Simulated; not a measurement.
# FeVF6, r2SCAN: a self-consistent calculation at fixed positions

Program: an electronic-structure code (development build), plane waves with its own PAW datasets. The cell is a known structure type with other elements put in, at an estimated volume. It was generated, and needn't be a real material.

## Input

Lengths are in Å, energies in eV and positions fractional. Keys for the starting density, mixing and convergence are left out.

```yaml
crystal:
  lattice:
    - [0.0, 5.50337478, 0.0]
    - [5.50337478, 0.0, 0.0]
    - [2.75168689, 2.75168689, -4.19840686]
  atoms:
    - { symbol: Fe, position: [0.0, 0.0, 0.0] }
    - { symbol: V, position: [0.5, 0.5, 0.0] }
    - { symbol: F, position: [0.244, 0.244, 0.0] }
    - { symbol: F, position: [0.244, 0.756, 0.0] }
    - { symbol: F, position: [0.756, 0.756, 0.0] }
    - { symbol: F, position: [0.756, 0.244, 0.0] }
    - { symbol: F, position: [0.216, 0.216, 0.568] }
    - { symbol: F, position: [0.784, 0.784, 0.432] }
kpoints:
  mp_grid: { grid: [4, 4, 4], shift: [0.0, 0.0, 0.5] }
magnetization:
  spin_polarized: true
scf:
  occupations: { method: fermi_dirac }
hamiltonian:
  pseudopotentials: { kind: paw }
  xc: r2scan
basis:
  ecutwfc: 500
```

## Result

- Free energy: -12266.0958 eV per cell, -1533.2620 eV per atom (its zero depends on the PAW datasets)
- Energy extrapolated to zero smearing: -12266.0948 eV per cell
- Valence electrons: 71
- k-points at the start of the run: 32 (the crystal's symmetry wasn't imposed)
- Spin: collinear
- Total spin moment of the cell: about 7.0 μB

Electrons near each atom are the smooth valence density's integral over a sphere (radii in Å: Fe 1.40, V 1.40, F 0.96). The spheres may overlap, only waves up to 11 Å⁻¹ are summed, and the values aren't ionic charges. The spin moments are the program's own, from other spheres that don't overlap.

| Atom | Electrons | Spin moment, μB |
|---|---|---|
| Fe 1 | 16.60 | 3.89 |
| V 2 | 11.92 | 1.69 |
| F 3 | 6.77 | 0.07 |
| F 4 | 6.77 | 0.07 |
| F 5 | 6.77 | 0.07 |
| F 6 | 6.77 | 0.07 |
| F 7 | 6.75 | 0.12 |
| F 8 | 6.75 | 0.12 |

Long-wave Fourier components of the smooth valence density, as its integral over the cell times exp(-iG·r), in electrons:

| h k l | d, Å | Re | Im |
|---|---|---|---|
| 0 1 0 | 4.603 | 6.75 | 0.00 |
| 1 0 0 | 4.603 | 6.75 | 0.00 |
| 0 1 1 | 4.603 | 6.75 | 0.00 |
| 1 0 1 | 4.603 | 6.75 | 0.00 |
| 0 0 1 | 4.198 | 35.9 | 0.00 |
| 1 -1 0 | 3.892 | 34.0 | 0.00 |
| 1 1 1 | 3.892 | 34.0 | 0.00 |
| 1 1 0 | 2.854 | 8.88 | 0.00 |
| 1 -1 1 | 2.854 | 8.88 | 0.00 |
| 1 -1 -1 | 2.854 | 8.88 | 0.00 |
| 1 1 2 | 2.854 | 8.88 | 0.00 |
| 0 2 1 | 2.752 | 7.78 | 0.00 |
| 2 0 1 | 2.752 | 7.78 | 0.00 |
| 0 1 -1 | 2.495 | -2.37 | 0.00 |

This state isn't known to be the ground state.
